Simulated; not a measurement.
# La4Mg8, a composed functional: a self-consistent calculation at fixed positions

Program: an electronic-structure code (development build), plane waves with its own PAW datasets. The cell is a known structure type with other elements put in, at an estimated volume. It was generated, and needn't be a real material.

## Input

Lengths are in Å, energies in eV and positions fractional. Keys for the starting density, mixing and convergence are left out.

```yaml
crystal:
  lattice:
    - [6.487051, 0.0, 0.0]
    - [-3.243525, 5.617955, 0.0]
    - [0.0, 0.0, 10.45664]
  atoms:
    - { symbol: La, position: [0.3333, 0.6667, 0.06071] }
    - { symbol: La, position: [0.6666, 0.3333, 0.56071] }
    - { symbol: La, position: [0.3333, 0.6667, 0.43929] }
    - { symbol: La, position: [0.6667, 0.3334, 0.93929] }
    - { symbol: Mg, position: [0.0, 0.0, 0.0] }
    - { symbol: Mg, position: [0.0, 0.0, 0.5] }
    - { symbol: Mg, position: [0.83317, 0.6663, 0.25] }
    - { symbol: Mg, position: [0.16687, 0.83317, 0.75] }
    - { symbol: Mg, position: [0.3337, 0.16687, 0.25] }
    - { symbol: Mg, position: [0.16683, 0.3337, 0.75] }
    - { symbol: Mg, position: [0.83313, 0.16683, 0.25] }
    - { symbol: Mg, position: [0.6663, 0.83313, 0.75] }
kpoints:
  mp_grid: { grid: [3, 3, 2], shift: [0.0, 0.0, 0.0] }
magnetization:
  spin_polarized: false
scf:
  occupations: { method: fermi_dirac }
  lower_state_search: "off"
hamiltonian:
  pseudopotentials: { kind: paw }
  xc: { exchange: { b88: 0.74, rpbe: 0.26 }, correlation: pbe }
basis:
  ecutwfc: 420
```

## Result

- Free energy: -40493.3083 eV per cell, -3374.4424 eV per atom (its zero depends on the PAW datasets)
- Energy extrapolated to zero smearing: -40493.0300 eV per cell
- Valence electrons: 124
- k-points at the start of the run: 10
- Spin: not polarised

Electrons near each atom are the smooth valence density's integral over a sphere (radii in Å: La 1.40, Mg 1.40). The spheres may overlap, only waves up to 11 Å⁻¹ are summed, and the values aren't ionic charges.

| Atom | Electrons |
|---|---|
| La 1 | 8.14 |
| La 2 | 8.14 |
| La 3 | 8.14 |
| La 4 | 8.14 |
| Mg 5 | 8.82 |
| Mg 6 | 8.82 |
| Mg 7 | 8.82 |
| Mg 8 | 8.82 |
| Mg 9 | 8.82 |
| Mg 10 | 8.82 |
| Mg 11 | 8.82 |
| Mg 12 | 8.82 |

Long-wave Fourier components of the smooth valence density, as its integral over the cell times exp(-iG·r), in electrons:

| h k l | d, Å | Re | Im |
|---|---|---|---|
| 0 1 0 | 5.618 | 10.6 | 0.00 |
| 1 0 0 | 5.618 | 10.6 | 0.00 |
| 1 -1 0 | 5.618 | 10.6 | -0.01 |
| 0 0 2 | 5.228 | -12.9 | 0.00 |
| 0 1 1 | 4.949 | -5.55 | 0.00 |
| 0 1 -1 | 4.949 | 5.54 | 0.00 |
| 1 0 1 | 4.949 | 5.55 | 0.00 |
| 1 0 -1 | 4.949 | -5.54 | 0.00 |
| 1 -1 1 | 4.949 | -5.54 | 0.00 |
| 1 -1 -1 | 4.949 | 5.54 | 0.00 |
| 0 1 2 | 3.827 | -0.07 | 0.00 |
| 0 1 -2 | 3.827 | -0.07 | 0.00 |
| 1 0 2 | 3.827 | -0.07 | 0.00 |
| 1 0 -2 | 3.827 | -0.07 | 0.00 |

This state isn't known to be the ground state.
